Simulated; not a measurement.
# Te2Li2K2SeBi2O2, r2SCAN: a self-consistent calculation at fixed positions

Program: an electronic-structure code (development build), plane waves with its own PAW datasets. The cell is a stack of two films. It was generated, and needn't be a real material.

## Input

Lengths are in Å, energies in eV and positions fractional. Keys for the starting density, mixing and convergence are left out.

```yaml
crystal:
  lattice:
    - [5.103273, -0.170875, -0.135574]
    - [0.238173, -7.096386, -0.139351]
    - [-0.212847, 0.156959, 7.789938]
  atoms:
    - { symbol: Te, position: [0.706634, 0.638446, 0.427639] }
    - { symbol: Te, position: [0.16885, 0.246999, 0.141947] }
    - { symbol: Li, position: [0.198323, 0.456568, 0.422491] }
    - { symbol: Li, position: [0.686562, 0.459417, 0.151406] }
    - { symbol: K, position: [0.701039, 0.104071, 0.437113] }
    - { symbol: K, position: [0.139152, 0.798838, 0.128248] }
    - { symbol: Se, position: [0.647217, 0.82711, 0.677511] }
    - { symbol: Bi, position: [0.625543, 0.207279, 0.941483] }
    - { symbol: Bi, position: [0.103325, 0.567313, 0.776174] }
    - { symbol: O, position: [0.873356, 0.891989, 0.855945] }
    - { symbol: O, position: [0.326727, 0.889859, 0.863396] }
kpoints:
  mp_grid: { grid: [4, 3, 3], shift: [0.5, 0.5, 0.5] }
magnetization:
  spin_polarized: false
scf:
  occupations: { method: gaussian, width: 0.035 }
  lower_state_search: "off"
hamiltonian:
  pseudopotentials: { kind: paw }
  xc: r2scan
basis:
  ecutwfc: 500
```

## Result

- Free energy: -48917.7576 eV per cell, -4447.0689 eV per atom (its zero depends on the PAW datasets)
- Energy extrapolated to zero smearing: -48917.7541 eV per cell
- Valence electrons: 114
- k-points at the start of the run: 18
- Spin: not polarised

Electrons near each atom are the smooth valence density's integral over a sphere (radii in Å: Te 1.40, Li 1.40, K 1.40, Se 1.40, Bi 1.40, O 0.95). The spheres may overlap, only waves up to 11 Å⁻¹ are summed, and the values aren't ionic charges.

| Atom | Electrons |
|---|---|
| Te 1 | 14.38 |
| Te 2 | 14.21 |
| Li 3 | 2.71 |
| Li 4 | 2.97 |
| K 5 | 7.88 |
| K 6 | 7.93 |
| Se 7 | 15.51 |
| Bi 8 | 12.77 |
| Bi 9 | 12.68 |
| O 10 | 5.61 |
| O 11 | 5.44 |

Long-wave Fourier components of the smooth valence density, as its integral over the cell times exp(-iG·r), in electrons:

| h k l | d, Å | Re | Im |
|---|---|---|---|
| 0 0 1 | 7.777 | 9.03 | 10.4 |
| 0 1 0 | 7.081 | 1.82 | 11.1 |
| 0 1 -1 | 5.335 | 29.2 | -25.0 |
| 0 1 1 | 5.142 | -11.8 | -13.2 |
| 1 0 0 | 5.089 | -0.87 | 13.6 |
| 1 0 -1 | 4.364 | 17.5 | -17.2 |
| 1 1 0 | 4.267 | -19.9 | 8.81 |
| 1 0 1 | 4.161 | 0.14 | -27.6 |
| 1 -1 0 | 4.010 | -0.50 | 6.16 |
| 0 0 2 | 3.889 | -2.52 | 5.87 |
| 1 1 -1 | 3.849 | 28.7 | 16.1 |
| 1 1 1 | 3.641 | -1.36 | 1.13 |
| 1 -1 -1 | 3.594 | -1.58 | 2.90 |
| 0 2 0 | 3.540 | -18.6 | -3.32 |

This state isn't known to be the ground state.
